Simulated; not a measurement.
# AsC4N4, B3LYP5: a self-consistent calculation at fixed positions

Program: an electronic-structure code (development build), plane waves with its own PAW datasets. The system is an isolated atom, molecule or cluster in a periodic box.

## Input

Lengths are in Å, energies in eV and positions fractional. Keys for the starting density, mixing and convergence are left out.

```yaml
crystal:
  lattice:
    - [14.508867, 0.0, 0.0]
    - [0.0, 14.508867, 0.0]
    - [0.0, 0.0, 14.508867]
  atoms:
    - { symbol: As, position: [0.5, 0.5, 0.5] }
    - { symbol: C, position: [0.570351248, 0.570351248, 0.570351248] }
    - { symbol: "N", position: [0.616511042, 0.616511042, 0.616511042] }
    - { symbol: C, position: [0.570351248, 0.429648752, 0.429648752] }
    - { symbol: "N", position: [0.616511042, 0.383488958, 0.383488958] }
    - { symbol: C, position: [0.429648752, 0.570351248, 0.429648752] }
    - { symbol: "N", position: [0.383488958, 0.616511042, 0.383488958] }
    - { symbol: C, position: [0.429648752, 0.429648752, 0.570351248] }
    - { symbol: "N", position: [0.383488958, 0.383488958, 0.616511042] }
kpoints:
  mp_grid: { grid: [1, 1, 1], shift: [0, 0, 0] }
magnetization:
  spin_polarized: false
scf:
  occupations: { method: fermi_dirac }
hamiltonian:
  pseudopotentials: { kind: paw }
  xc: b3lyp5
total_charge: -1
basis:
  ecutwfc: 420
```

## Result

- Free energy: -7399.0926 eV per cell, -822.1214 eV per atom (its zero depends on the PAW datasets)
- Valence electrons: 52
- Spin: not polarised

Electrons near each atom are the smooth valence density's integral over a sphere (radii in Å: As 1.40, C 1.06, N 1.02). The spheres may overlap, only waves up to 11 Å⁻¹ are summed, and the values aren't ionic charges.

| Atom | Electrons |
|---|---|
| As 1 | 15.78 |
| C 2 | 4.88 |
| N 3 | 5.24 |
| C 4 | 4.88 |
| N 5 | 5.24 |
| C 6 | 4.88 |
| N 7 | 5.24 |
| C 8 | 4.88 |
| N 9 | 5.24 |

Long-wave Fourier components of the smooth valence density, as its integral over the cell times exp(-iG·r), in electrons:

| h k l | d, Å | Re | Im |
|---|---|---|---|
| 0 0 1 | 14.509 | -43.9 | 0.00 |
| 0 1 0 | 14.509 | -43.9 | 0.00 |
| 1 0 0 | 14.509 | -43.9 | 0.00 |
| 0 1 1 | 10.259 | 37.6 | 0.00 |
| 0 1 -1 | 10.259 | 37.6 | 0.00 |
| 1 0 1 | 10.259 | 37.7 | 0.00 |
| 1 0 -1 | 10.259 | 37.7 | 0.00 |
| 1 1 0 | 10.259 | 37.7 | 0.00 |
| 1 -1 0 | 10.259 | 37.7 | 0.00 |
| 1 1 1 | 8.377 | -32.8 | -7.24 |
| 1 1 -1 | 8.377 | -32.8 | 7.24 |
| 1 -1 1 | 8.377 | -32.8 | 7.24 |
| 1 -1 -1 | 8.377 | -32.8 | -7.24 |
| 0 0 2 | 7.254 | 24.5 | 0.00 |

This state isn't known to be the ground state.
